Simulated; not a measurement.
# Ni2As2S2, r2SCAN: a self-consistent calculation at fixed positions

Program: an electronic-structure code (development build), plane waves with its own PAW datasets. The cell is a known structure type with other elements put in, at an estimated volume. It was generated, and needn't be a real material.

## Input

Lengths are in Å, energies in eV and positions fractional. Keys for the starting density, mixing and convergence are left out.

```yaml
crystal:
  lattice:
    - [4.631319, 0.0, 0.0]
    - [0.0, 5.566327, 0.0]
    - [-0.011834, 0.0, 3.389259]
  atoms:
    - { symbol: Ni, position: [0.24824, 0.0, 0.2448] }
    - { symbol: Ni, position: [0.75176, 0.5, 0.7552] }
    - { symbol: As, position: [0.04766, 0.37149, 0.25547] }
    - { symbol: As, position: [0.95234, 0.87149, 0.74453] }
    - { symbol: S, position: [0.44104, 0.62236, 0.24239] }
    - { symbol: S, position: [0.55896, 0.12236, 0.75761] }
kpoints:
  mp_grid: { grid: [4, 3, 5], shift: [0.5, 0.5, 0.5] }
magnetization:
  spin_polarized: false
scf:
  occupations: { method: fermi_dirac, width: 0.0806 }
  lower_state_search: "off"
hamiltonian:
  pseudopotentials: { kind: paw }
  xc: r2scan
basis:
  ecutwfc: 500
```

## Result

- Free energy: -23233.3636 eV per cell, -3872.2273 eV per atom (its zero depends on the PAW datasets)
- Energy extrapolated to zero smearing: -23233.3247 eV per cell
- Valence electrons: 78
- k-points at the start of the run: 20
- Spin: not polarised

Electrons near each atom are the smooth valence density's integral over a sphere (radii in Å: Ni 1.38, As 1.40, S 1.32). The spheres may overlap, only waves up to 11 Å⁻¹ are summed, and the values aren't ionic charges.

| Atom | Electrons |
|---|---|
| Ni 1 | 18.26 |
| Ni 2 | 18.26 |
| As 3 | 14.35 |
| As 4 | 14.35 |
| S 5 | 5.53 |
| S 6 | 5.53 |

Long-wave Fourier components of the smooth valence density, as the integral over the cell of the density times exp(-iG·r), in electrons:

| h k l | d, Å | Re | Im |
|---|---|---|---|
| 1 0 0 | 4.631 | 16.2 | 0.00 |
| 1 1 0 | 3.560 | -3.05 | -23.1 |
| 1 -1 0 | 3.560 | 3.05 | -23.1 |
| 0 0 1 | 3.389 | 0.50 | 0.00 |
| 0 1 1 | 2.895 | -10.8 | -9.81 |
| 0 1 -1 | 2.895 | 10.8 | 9.81 |
| 0 2 0 | 2.783 | 25.6 | 14.4 |
| 1 0 -1 | 2.740 | 32.4 | 0.00 |
| 1 0 1 | 2.731 | -33.9 | 0.00 |
| 1 1 -1 | 2.458 | 14.3 | -9.69 |
| 1 -1 -1 | 2.458 | -14.3 | -9.69 |
| 1 1 1 | 2.451 | -13.9 | 7.93 |
| 1 -1 1 | 2.451 | 13.9 | 7.93 |
| 1 2 0 | 2.385 | -0.46 | 19.1 |

This state isn't known to be the ground state. Spin polarisation was switched off, and a magnetic state may lie much lower.
